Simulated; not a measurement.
# Cs2Ir4F10, PBE: a self-consistent calculation at fixed positions

Program: an electronic-structure code (development build), plane waves with its own PAW datasets. The cell is a known structure type with other elements put in, then strained and with its atoms displaced. It was generated, and needn't be a real material.

## Input

Lengths are in Å, energies in eV and positions fractional. Keys for the starting density, mixing and convergence are left out.

```yaml
crystal:
  lattice:
    - [-3.305073, 3.969324, 5.390199]
    - [6.510213, -0.09276, 0.007611]
    - [3.192537, 3.866234, -5.382631]
  atoms:
    - { symbol: Cs, position: [0.639764, 0.381544, 0.814226] }
    - { symbol: Cs, position: [0.414529, 0.648675, 0.144603] }
    - { symbol: Ir, position: [0.001305, 0.991611, 0.977262] }
    - { symbol: Ir, position: [0.468342, 0.965024, 0.509595] }
    - { symbol: Ir, position: [0.033229, 0.035769, 0.483724] }
    - { symbol: Ir, position: [0.974458, 0.50036, 0.510163] }
    - { symbol: F, position: [0.301825, 0.095347, 0.134274] }
    - { symbol: F, position: [0.637293, 0.871382, 0.837082] }
    - { symbol: F, position: [0.065318, 0.410437, 0.825157] }
    - { symbol: F, position: [0.70684, 0.872056, 0.450181] }
    - { symbol: F, position: [0.95948, 0.113569, 0.170096] }
    - { symbol: F, position: [0.263526, 0.621571, 0.528302] }
    - { symbol: F, position: [0.984187, 0.603272, 0.238051] }
    - { symbol: F, position: [0.273406, 0.11773, 0.529907] }
    - { symbol: F, position: [0.059273, 0.874182, 0.797711] }
    - { symbol: F, position: [0.697486, 0.36981, 0.461118] }
kpoints:
  mp_grid: { grid: [3, 3, 3], shift: [0.5, 0.0, 0.5] }
magnetization:
  spin_polarized: false
scf:
  occupations: { method: fermi_dirac }
  lower_state_search: "off"
hamiltonian:
  pseudopotentials: { kind: paw }
  xc: pbe
basis:
  ecutwfc: 420
```

## Result

- Free energy: -67151.4140 eV per cell, -4196.9634 eV per atom (its zero depends on the PAW datasets)
- Energy extrapolated to zero smearing: -67151.2347 eV per cell
- Valence electrons: 156
- k-points at the start of the run: 14
- Spin: not polarised

Electrons near each atom are the smooth valence density's integral over a sphere (radii in Å: Cs 1.40, Ir 1.40, F 0.96). The spheres may overlap, only waves up to 11 Å⁻¹ are summed, and the values aren't ionic charges.

| Atom | Electrons |
|---|---|
| Cs 1 | 6.70 |
| Cs 2 | 6.71 |
| Ir 3 | 15.80 |
| Ir 4 | 15.64 |
| Ir 5 | 17.39 |
| Ir 6 | 16.81 |
| F 7 | 6.69 |
| F 8 | 6.66 |
| F 9 | 6.70 |
| F 10 | 6.68 |
| F 11 | 6.73 |
| F 12 | 6.79 |
| F 13 | 6.76 |
| F 14 | 7.24 |
| F 15 | 6.72 |
| F 16 | 6.84 |

Long-wave Fourier components of the smooth valence density, as its integral over the cell times exp(-iG·r), in electrons:

| h k l | d, Å | Re | Im |
|---|---|---|---|
| 1 0 0 | 6.343 | 32.8 | -6.37 |
| 0 0 1 | 6.331 | -32.1 | 2.58 |
| 0 1 0 | 5.577 | 28.3 | 3.57 |
| 1 -1 -1 | 5.566 | 28.4 | 7.26 |
| 1 0 -1 | 5.390 | 8.39 | 2.20 |
| 1 -1 0 | 5.078 | 0.41 | -2.30 |
| 0 1 1 | 4.937 | 2.54 | -0.75 |
| 1 0 1 | 3.917 | 3.51 | -0.05 |
| 0 1 -1 | 3.697 | 5.76 | 0.30 |
| 2 -1 -1 | 3.695 | -2.81 | -2.10 |
| 1 1 0 | 3.646 | -2.95 | -13.7 |
| 1 -1 -2 | 3.635 | 3.48 | -3.84 |
| 2 0 -1 | 3.269 | -17.3 | -2.05 |
| 1 0 -2 | 3.264 | 22.7 | -10.3 |

This state isn't known to be the ground state.
